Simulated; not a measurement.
# Be2Au2Y2, r2SCAN: a self-consistent calculation at fixed positions

Program: an electronic-structure code (development build), plane waves with its own PAW datasets. The cell is a known structure type with other elements put in, then strained and with its atoms displaced. It was generated, and needn't be a real material.

## Input

Lengths are in Å, energies in eV and positions fractional. Keys for the starting density, mixing and convergence are left out.

```yaml
crystal:
  lattice:
    - [2.130903, 3.692179, 0.008463]
    - [-2.129176, 3.691182, 0.001642]
    - [0.011304, 0.009669, 7.060426]
  atoms:
    - { symbol: Be, position: [0.348364, 0.335934, 0.82043] }
    - { symbol: Be, position: [0.734715, 0.623694, 0.36059] }
    - { symbol: Au, position: [0.29638, 0.320892, 0.245103] }
    - { symbol: Au, position: [0.618342, 0.733752, 0.754128] }
    - { symbol: "Y", position: [0.969552, 0.991065, 0.03708] }
    - { symbol: "Y", position: [0.980362, 0.993967, 0.535234] }
kpoints:
  mp_grid: { grid: [5, 5, 3], shift: [0.5, 0.5, 0.5] }
magnetization:
  spin_polarized: false
scf:
  occupations: { method: fermi_dirac }
  lower_state_search: "off"
hamiltonian:
  pseudopotentials: { kind: paw }
  xc: r2scan
basis:
  ecutwfc: 500
```

## Result

- Free energy: -34235.2259 eV per cell, -5705.8710 eV per atom (its zero depends on the PAW datasets)
- Energy extrapolated to zero smearing: -34235.1362 eV per cell
- Valence electrons: 64
- k-points at the start of the run: 38
- Spin: not polarised

Electrons near each atom are the smooth valence density's integral over a sphere (radii in Å: Be 1.31, Au 1.40, Y 1.40). The spheres may overlap, only waves up to 11 Å⁻¹ are summed, and the values aren't ionic charges.

| Atom | Electrons |
|---|---|
| Be 1 | 1.90 |
| Be 2 | 1.95 |
| Au 3 | 18.07 |
| Au 4 | 18.10 |
| Y 5 | 8.90 |
| Y 6 | 8.95 |

Long-wave Fourier components of the smooth valence density, as its integral over the cell times exp(-iG·r), in electrons:

| h k l | d, Å | Re | Im |
|---|---|---|---|
| 0 0 1 | 7.060 | 0.61 | 0.13 |
| 1 1 0 | 3.692 | -6.67 | 1.01 |
| 1 0 0 | 3.691 | -1.87 | -1.63 |
| 0 1 0 | 3.689 | 4.51 | 1.74 |
| 0 0 2 | 3.530 | -16.1 | -4.14 |
| 1 0 1 | 3.276 | -20.0 | -6.58 |
| 1 1 1 | 3.275 | 17.2 | 2.99 |
| 0 1 -1 | 3.272 | 22.9 | -4.69 |
| 0 1 1 | 3.268 | -23.0 | 3.70 |
| 1 1 -1 | 3.268 | -18.0 | -0.75 |
| 1 0 -1 | 3.265 | 18.8 | 5.57 |
| 1 0 2 | 2.556 | 17.3 | 0.00 |
| 1 1 2 | 2.555 | 22.4 | -1.15 |
| 0 1 -2 | 2.552 | 13.9 | 3.42 |

This state isn't known to be the ground state.
